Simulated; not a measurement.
# Co6Ce3Si6, r2SCAN: a self-consistent calculation at fixed positions

Program: an electronic-structure code (development build), plane waves with its own PAW datasets. The cell is a slab in vacuum. It was generated, and needn't be a real material.

## Input

Lengths are in Å, energies in eV and positions fractional. Keys for the starting density, mixing and convergence are left out.

```yaml
crystal:
  lattice:
    - [4.058557, 0.0, 0.0]
    - [2.04642, 5.244136, 0.0]
    - [0.0, 0.0, 27.48216264]
  atoms:
    - { symbol: Co, position: [0.72093, 0.562996, 0.30929153] }
    - { symbol: Co, position: [0.616132, 0.811944, 0.46016947] }
    - { symbol: Co, position: [0.467924, 0.142171, 0.59930581] }
    - { symbol: Co, position: [0.136898, 0.684585, 0.38804233] }
    - { symbol: Co, position: [0.999052, 0.023748, 0.52248367] }
    - { symbol: Co, position: [0.856763, 0.305018, 0.66552475] }
    - { symbol: Ce, position: [0.844615, 0.298106, 0.42526095] }
    - { symbol: Ce, position: [0.74094, 0.561401, 0.55818247] }
    - { symbol: Ce, position: [0.51584, 0.914171, 0.69070848] }
    - { symbol: Si, position: [0.326449, 0.340409, 0.33373015] }
    - { symbol: Si, position: [0.165636, 0.648765, 0.47630536] }
    - { symbol: Si, position: [0.014259, 0.942555, 0.60546509] }
    - { symbol: Si, position: [0.543652, 0.901553, 0.36991704] }
    - { symbol: Si, position: [0.392577, 0.213843, 0.50312371] }
    - { symbol: Si, position: [0.297489, 0.493356, 0.64529156] }
kpoints:
  mp_grid: { grid: [5, 4, 1], shift: [0.5, 0.0, 0.0] }
magnetization:
  spin_polarized: false
scf:
  occupations: { method: fermi_dirac, width: 0.0607 }
  lower_state_search: standard
hamiltonian:
  pseudopotentials: { kind: paw }
  xc: r2scan
efield:
  axis: 3
  dipole_correction: true
basis:
  ecutwfc: 500
```

## Result

- Free energy: -54393.9972 eV per cell, -3626.2665 eV per atom (its zero depends on the PAW datasets)
- Energy extrapolated to zero smearing: -54393.8469 eV per cell
- Valence electrons: 162
- k-points at the start of the run: 11
- Spin: not polarised

Electrons near each atom are the smooth valence density's integral over a sphere (radii in Å: Co 1.39, Ce 1.40, Si 1.40). The spheres may overlap, only waves up to 11 Å⁻¹ are summed, and the values aren't ionic charges.

| Atom | Electrons |
|---|---|
| Co 1 | 16.31 |
| Co 2 | 16.99 |
| Co 3 | 17.05 |
| Co 4 | 16.80 |
| Co 5 | 16.98 |
| Co 6 | 16.73 |
| Ce 7 | 9.30 |
| Ce 8 | 9.31 |
| Ce 9 | 9.31 |
| Si 10 | 3.28 |
| Si 11 | 3.92 |
| Si 12 | 3.80 |
| Si 13 | 3.39 |
| Si 14 | 3.68 |
| Si 15 | 3.64 |

Long-wave Fourier components of the smooth valence density, as its integral over the cell times exp(-iG·r), in electrons:

| h k l | d, Å | Re | Im |
|---|---|---|---|
| 0 0 1 | 27.482 | -119 | 4.61 |
| 0 0 2 | 13.741 | 30.4 | -4.79 |
| 0 0 3 | 9.161 | 24.8 | 0.07 |
| 0 0 4 | 6.870 | -18.6 | 6.01 |
| 0 0 5 | 5.496 | -10.3 | -8.47 |
| 0 1 0 | 5.244 | 1.45 | 4.32 |
| 0 1 1 | 5.151 | 18.9 | 18.1 |
| 0 1 -1 | 5.151 | -37.2 | -27.8 |
| 0 1 2 | 4.899 | -14.0 | -15.5 |
| 0 1 -2 | 4.899 | 59.9 | 29.3 |
| 0 0 6 | 4.580 | 15.6 | 4.14 |
| 0 1 3 | 4.551 | -2.12 | -5.97 |
| 0 1 -3 | 4.551 | -49.5 | -14.0 |
| 0 1 4 | 4.169 | 10.5 | 17.4 |

This state isn't known to be the ground state.
